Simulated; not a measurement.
# S2Rb2, r2SCAN: a self-consistent calculation at fixed positions

Program: an electronic-structure code (development build), plane waves with its own PAW datasets. The cell is a known structure type with other elements put in, then strained and with its atoms displaced. It was generated, and needn't be a real material.

## Input

Lengths are in Å, energies in eV and positions fractional. Keys for the starting density, mixing and convergence are left out.

```yaml
crystal:
  lattice:
    - [-0.007248, 4.120539, -0.003288]
    - [4.747346, -2.068535, 0.000637]
    - [1.965017, 0.001981, -6.838649]
  atoms:
    - { symbol: S, position: [0.168456, 0.331561, 0.272573] }
    - { symbol: S, position: [0.852673, 0.6848, 0.720624] }
    - { symbol: Rb, position: [0.500313, 0.980589, 0.508908] }
    - { symbol: Rb, position: [0.00139, 0.000553, 0.996595] }
kpoints:
  mp_grid: { grid: [5, 4, 3], shift: [0.0, 0.5, 0.0] }
magnetization:
  spin_polarized: false
scf:
  occupations: { method: fermi_dirac }
  lower_state_search: "off"
hamiltonian:
  pseudopotentials: { kind: paw }
  xc: r2scan
basis:
  ecutwfc: 500
```

## Result

- Free energy: -8367.5534 eV per cell, -2091.8883 eV per atom (its zero depends on the PAW datasets)
- Energy extrapolated to zero smearing: -8367.4432 eV per cell
- Valence electrons: 30
- k-points at the start of the run: 30
- Spin: not polarised

Electrons near each atom are the smooth valence density's integral over a sphere (radii in Å: S 1.32, Rb 1.40). The spheres may overlap, only waves up to 11 Å⁻¹ are summed, and the values aren't ionic charges.

| Atom | Electrons |
|---|---|
| S 1 | 5.10 |
| S 2 | 5.17 |
| Rb 3 | 7.61 |
| Rb 4 | 7.52 |

Long-wave Fourier components of the smooth valence density, as the integral over the cell of the density times exp(-iG·r), in electrons:

| h k l | d, Å | Re | Im |
|---|---|---|---|
| 0 0 1 | 6.838 | -1.77 | 0.54 |
| 0 1 0 | 4.559 | 8.31 | 0.92 |
| 0 1 1 | 4.395 | -6.95 | -0.09 |
| 1 -1 0 | 3.760 | 3.80 | 0.54 |
| 1 0 0 | 3.749 | 4.05 | -0.28 |
| 1 -1 -1 | 3.464 | 3.74 | -0.25 |
| 1 0 1 | 3.460 | 3.88 | 0.06 |
| 0 0 2 | 3.419 | 3.57 | -0.60 |
| 0 1 -1 | 3.386 | 6.12 | -1.40 |
| 0 1 2 | 3.191 | 13.1 | 0.17 |
| 1 -1 1 | 3.149 | 13.2 | -0.66 |
| 1 0 -1 | 3.139 | 13.0 | -0.29 |
| 1 0 2 | 2.685 | -1.03 | 0.53 |
| 1 -1 -2 | 2.684 | -0.86 | -0.05 |

This state isn't known to be the ground state.
